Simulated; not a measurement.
# Pt8P16, a composed functional: a self-consistent calculation at fixed positions

Program: an electronic-structure code (development build), plane waves with its own PAW datasets. The cell is a crystal's, with a point defect. It was generated, and needn't be a real material. It carries a charge of +1 e.

## Input

Lengths are in Å, energies in eV and positions fractional. Keys for the starting density, mixing and convergence are left out.

```yaml
crystal:
  lattice:
    - [5.721861, -0.045044, -5.848961]
    - [-0.000214, 5.768866, 0.044831]
    - [5.752874, 0.044617, 5.879974]
  atoms:
    - { symbol: Pt, position: [0.992899, 0.99063, 0.028554] }
    - { symbol: Pt, position: [0.504285, 0.026227, 0.506263] }
    - { symbol: Pt, position: [0.011481, 0.980573, 0.507501] }
    - { symbol: P, position: [0.488234, 0.003214, 0.997744] }
    - { symbol: Pt, position: [0.247709, 0.478856, 0.259176] }
    - { symbol: Pt, position: [0.760277, 0.537593, 0.756432] }
    - { symbol: Pt, position: [0.266714, 0.478961, 0.750157] }
    - { symbol: Pt, position: [0.756442, 0.508822, 0.237511] }
    - { symbol: P, position: [0.002941, 0.380675, 0.390569] }
    - { symbol: P, position: [0.508007, 0.377992, 0.865243] }
    - { symbol: P, position: [0.129573, 0.623154, 0.994448] }
    - { symbol: P, position: [0.634382, 0.623448, 0.504141] }
    - { symbol: P, position: [0.126991, 0.114816, 0.752482] }
    - { symbol: P, position: [0.642307, 0.125983, 0.245675] }
    - { symbol: P, position: [0.246082, 0.882782, 0.367371] }
    - { symbol: P, position: [0.757864, 0.859065, 0.87333] }
    - { symbol: P, position: [0.002906, 0.645277, 0.612095] }
    - { symbol: P, position: [0.503493, 0.637114, 0.107746] }
    - { symbol: P, position: [0.382164, 0.372172, 0.481393] }
    - { symbol: P, position: [0.887965, 0.371884, 0.989221] }
    - { symbol: Pt, position: [0.367168, 0.880765, 0.756697] }
    - { symbol: P, position: [0.873194, 0.893358, 0.256733] }
    - { symbol: P, position: [0.228512, 0.095045, 0.151853] }
    - { symbol: P, position: [0.735706, 0.091692, 0.638312] }
kpoints:
  mp_grid: { grid: [3, 3, 3], shift: [0.5, 0.5, 0.5] }
magnetization:
  spin_polarized: false
scf:
  occupations: { method: fermi_dirac }
  lower_state_search: "off"
hamiltonian:
  pseudopotentials: { kind: paw }
  xc: { exchange: rpbe, correlation: pbe }
total_charge: 1
basis:
  ecutwfc: 420
```

## Result

- Free energy: -112456.8305 eV per cell, -4685.7013 eV per atom (its zero depends on the PAW datasets)
- Energy extrapolated to zero smearing: -112456.7407 eV per cell
- Valence electrons: 223
- k-points at the start of the run: 14
- Spin: not polarised

Electrons near each atom are the smooth valence density's integral over a sphere (radii in Å: Pt 1.40, P 1.39). The spheres may overlap, only waves up to 11 Å⁻¹ are summed, and the values aren't ionic charges.

| Atom | Electrons |
|---|---|
| Pt 1 | 17.50 |
| Pt 2 | 17.44 |
| Pt 3 | 17.54 |
| P 4 | 4.79 |
| Pt 5 | 17.34 |
| Pt 6 | 17.51 |
| Pt 7 | 17.33 |
| Pt 8 | 17.21 |
| P 9 | 4.67 |
| P 10 | 4.73 |
| P 11 | 4.58 |
| P 12 | 4.55 |
| P 13 | 4.71 |
| P 14 | 4.59 |
| P 15 | 4.86 |
| P 16 | 5.09 |
| P 17 | 5.05 |
| P 18 | 4.54 |
| P 19 | 5.01 |
| P 20 | 4.71 |
| Pt 21 | 17.20 |
| P 22 | 5.02 |
| P 23 | 4.98 |
| P 24 | 4.74 |

Long-wave Fourier components of the smooth valence density, as the integral over the cell of the density times exp(-iG·r), in electrons:

| h k l | d, Å | Re | Im |
|---|---|---|---|
| 0 0 1 | 8.224 | -11.4 | 11.2 |
| 1 0 0 | 8.180 | 5.40 | -9.14 |
| 1 0 -1 | 5.864 | 3.18 | 16.3 |
| 0 1 0 | 5.768 | -1.11 | 10.1 |
| 1 0 1 | 5.737 | 19.2 | -9.17 |
| 0 1 1 | 4.746 | -22.7 | 9.10 |
| 1 -1 0 | 4.738 | 8.41 | -6.92 |
| 0 1 -1 | 4.699 | -1.03 | -4.10 |
| 1 1 0 | 4.690 | 4.01 | -5.99 |
| 1 -1 -1 | 4.144 | 7.88 | 12.2 |
| 0 0 2 | 4.112 | -22.6 | -3.86 |
| 2 0 0 | 4.090 | -12.2 | 13.2 |
| 1 1 -1 | 4.081 | 1.73 | -2.15 |
| 1 -1 1 | 4.068 | 11.0 | -6.53 |

This state isn't known to be the ground state.
